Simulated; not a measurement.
# TiS2Li, r2SCAN: a self-consistent calculation at fixed positions

Program: an electronic-structure code (development build), plane waves with its own PAW datasets. The cell is strained, with displaced atoms. It was generated, and needn't be a real material.

## Input

Lengths are in Å, energies in eV and positions fractional. Keys for the starting density, mixing and convergence are left out.

```yaml
crystal:
  lattice:
    - [1.780796, 2.979647, -0.017973]
    - [-1.742931, 2.957785, 0.021935]
    - [-0.071391, 0.004092, 6.266281]
  atoms:
    - { symbol: Ti, position: [0.993335, 0.99138, 0.998512] }
    - { symbol: S, position: [0.319054, 0.338435, 0.233302] }
    - { symbol: S, position: [0.66969, 0.675901, 0.769632] }
    - { symbol: Li, position: [0.991707, 0.008076, 0.498837] }
kpoints:
  mp_grid: { grid: [6, 6, 3], shift: [0.0, 0.0, 0.0] }
magnetization:
  spin_polarized: false
scf:
  occupations: { method: gaussian, width: 0.0129 }
  lower_state_search: "off"
hamiltonian:
  pseudopotentials: { kind: paw }
  xc: r2scan
basis:
  ecutwfc: 500
```

## Result

- Free energy: -4527.5783 eV per cell, -1131.8946 eV per atom (its zero depends on the PAW datasets)
- Energy extrapolated to zero smearing: -4527.5781 eV per cell
- Valence electrons: 27
- k-points at the start of the run: 56
- Spin: not polarised

Electrons near each atom are the smooth valence density's integral over a sphere (radii in Å: Ti 1.40, S 1.32, Li 1.40). The spheres may overlap, only waves up to 11 Å⁻¹ are summed, and the values aren't ionic charges.

| Atom | Electrons |
|---|---|
| Ti 1 | 10.97 |
| S 2 | 5.48 |
| S 3 | 5.50 |
| Li 4 | 2.71 |

Long-wave Fourier components of the smooth valence density, as the integral over the cell of the density times exp(-iG·r), in electrons:

| h k l | d, Å | Re | Im |
|---|---|---|---|
| 0 0 1 | 6.265 | 9.00 | 0.06 |
| 0 0 2 | 3.132 | 3.70 | 0.27 |
| 1 0 0 | 3.046 | 6.71 | 0.32 |
| 0 1 0 | 3.013 | 6.48 | 0.43 |
| 1 1 0 | 2.969 | 6.06 | 0.73 |
| 1 0 -1 | 2.760 | 8.82 | 0.31 |
| 0 1 1 | 2.737 | 0.82 | 0.74 |
| 1 0 1 | 2.720 | 0.78 | 0.13 |
| 0 1 -1 | 2.694 | 8.36 | 0.28 |
| 1 1 1 | 2.684 | 8.04 | 0.62 |
| 1 1 -1 | 2.681 | 1.05 | 0.60 |
| 1 0 -2 | 2.205 | 8.55 | 0.27 |
| 0 1 2 | 2.194 | 7.51 | 0.30 |
| 1 0 2 | 2.164 | 7.25 | 0.43 |

This state isn't known to be the ground state.
